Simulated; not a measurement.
# MgBr2, PBEsol with spin-orbit coupling: a self-consistent calculation at fixed positions

Program: an electronic-structure code (development build), plane waves with its own PAW datasets. The cell is a known structure type with other elements put in, at an estimated volume. It was generated, and needn't be a real material.

## Input

Lengths are in Å, energies in eV and positions fractional. Keys for the starting density, mixing and convergence are left out.

```yaml
crystal:
  lattice:
    - [3.774256, 0.0, 0.0]
    - [-1.887128, 3.268605, 0.0]
    - [0.0, -2.179066, 6.153633]
  atoms:
    - { symbol: Mg, position: [0.0, 0.0, 0.0] }
    - { symbol: Br, position: [0.25, 0.5, 0.75] }
    - { symbol: Br, position: [0.75, 0.5, 0.25] }
kpoints:
  mp_grid: { grid: [6, 6, 3], shift: [0.0, 0.0, 0.5] }
magnetization:
  noncollinear: true
  spin_orbit: true
scf:
  occupations: { method: fermi_dirac, width: 0.0777 }
hamiltonian:
  pseudopotentials: { kind: paw_fr }
  xc: pbesol
basis:
  ecutwfc: 420
```

## Result

- Free energy: -7390.2283 eV per cell, -2463.4094 eV per atom (its zero depends on the PAW datasets)
- Energy extrapolated to zero smearing: -7390.2283 eV per cell
- Valence electrons: 24
- k-points at the start of the run: 108 (the crystal's symmetry wasn't imposed)
- Spin: spinor wavefunctions, with every site's spin moment under 0.01 μB

Electrons near each atom are the smooth valence density's integral over a sphere (radii in Å: Mg 1.40, Br 1.40). The spheres may overlap, only waves up to 11 Å⁻¹ are summed, and the values aren't ionic charges.

| Atom | Electrons |
|---|---|
| Mg 1 | 8.95 |
| Br 2 | 6.13 |
| Br 3 | 6.13 |

Long-wave Fourier components of the smooth valence density, as the integral over the cell of the density times exp(-iG·r), in electrons:

| h k l | d, Å | Re | Im |
|---|---|---|---|
| 0 0 1 | 6.154 | 8.84 | 0.00 |
| 0 1 -1 | 3.219 | 7.22 | 0.00 |
| 1 0 0 | 3.219 | 7.22 | 0.00 |
| 1 -1 0 | 3.219 | 7.22 | 0.00 |
| 0 1 0 | 3.081 | 1.09 | 0.00 |
| 1 0 -1 | 3.081 | 1.09 | 0.00 |
| 1 -1 1 | 3.081 | 1.09 | 0.00 |
| 0 0 2 | 3.077 | 1.14 | 0.00 |
| 0 1 -2 | 2.667 | 11.1 | 0.00 |
| 1 0 1 | 2.667 | 11.1 | 0.00 |
| 1 -1 -1 | 2.667 | 11.1 | 0.00 |
| 0 1 1 | 2.447 | 6.32 | 0.00 |
| 1 0 -2 | 2.447 | 6.32 | 0.00 |
| 1 -1 2 | 2.447 | 6.32 | 0.00 |

This state isn't known to be the ground state.
